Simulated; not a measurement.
# Au2Br6Cs2, PBE: a self-consistent calculation at fixed positions

Program: an electronic-structure code (development build), plane waves with its own PAW datasets. The cell is strained, with displaced atoms. It was generated, and needn't be a real material.

## Input

Lengths are in Å, energies in eV and positions fractional. Keys for the starting density, mixing and convergence are left out.

```yaml
crystal:
  lattice:
    - [0.016055, 7.593771, -0.011908]
    - [7.593959, 0.016055, 0.058469]
    - [3.762402, 3.81359, -5.615634]
  atoms:
    - { symbol: Au, position: [0.978262, 0.053504, 0.02045] }
    - { symbol: Au, position: [0.43425, 0.554275, 0.022931] }
    - { symbol: Br, position: [0.222687, 0.226196, 0.029928] }
    - { symbol: Br, position: [0.176119, 0.721039, 0.021292] }
    - { symbol: Br, position: [0.815465, 0.801762, 0.955568] }
    - { symbol: Br, position: [0.732182, 0.243103, 0.048759] }
    - { symbol: Br, position: [0.74218, 0.696937, 0.543478] }
    - { symbol: Br, position: [0.289019, 0.297426, 0.3722] }
    - { symbol: Cs, position: [0.762161, 0.219176, 0.52485] }
    - { symbol: Cs, position: [0.234654, 0.727992, 0.52763] }
kpoints:
  mp_grid: { grid: [3, 3, 3], shift: [0.0, 0.5, 0.5] }
magnetization:
  spin_polarized: false
scf:
  occupations: { method: fermi_dirac }
  lower_state_search: "off"
hamiltonian:
  pseudopotentials: { kind: paw }
  xc: pbe
basis:
  ecutwfc: 420
```

## Result

- Free energy: -54344.6096 eV per cell, -5434.4610 eV per atom (its zero depends on the PAW datasets)
- Energy extrapolated to zero smearing: -54344.5745 eV per cell
- Valence electrons: 98
- k-points at the start of the run: 14
- Spin: not polarised

Electrons near each atom are the smooth valence density's integral over a sphere (radii in Å: Au 1.40, Br 1.40, Cs 1.40). The spheres may overlap, only waves up to 11 Å⁻¹ are summed, and the values aren't ionic charges.

| Atom | Electrons |
|---|---|
| Au 1 | 17.94 |
| Au 2 | 18.20 |
| Br 3 | 6.22 |
| Br 4 | 6.21 |
| Br 5 | 6.06 |
| Br 6 | 6.18 |
| Br 7 | 6.04 |
| Br 8 | 6.61 |
| Cs 9 | 6.69 |
| Cs 10 | 6.68 |

Long-wave Fourier components of the smooth valence density, as its integral over the cell times exp(-iG·r), in electrons:

| h k l | d, Å | Re | Im |
|---|---|---|---|
| 0 1 0 | 6.343 | -1.29 | -0.20 |
| 1 0 1 | 6.308 | -1.13 | -4.76 |
| 1 0 0 | 6.290 | 5.98 | -3.94 |
| 0 1 1 | 6.254 | -4.46 | -0.30 |
| 0 0 1 | 5.638 | 32.0 | -6.68 |
| 1 1 1 | 5.381 | 29.3 | -1.06 |
| 1 -1 0 | 5.358 | 24.7 | 16.8 |
| 1 1 0 | 3.909 | 29.5 | 4.99 |
| 1 -1 1 | 3.909 | 26.9 | 9.53 |
| 1 1 2 | 3.876 | 28.1 | -12.8 |
| 1 -1 -1 | 3.859 | 22.0 | 17.9 |
| 2 0 1 | 3.797 | 26.4 | 8.90 |
| 0 2 1 | 3.797 | 19.6 | -15.3 |
| 0 1 -1 | 3.389 | 8.15 | -1.89 |

This state isn't known to be the ground state.
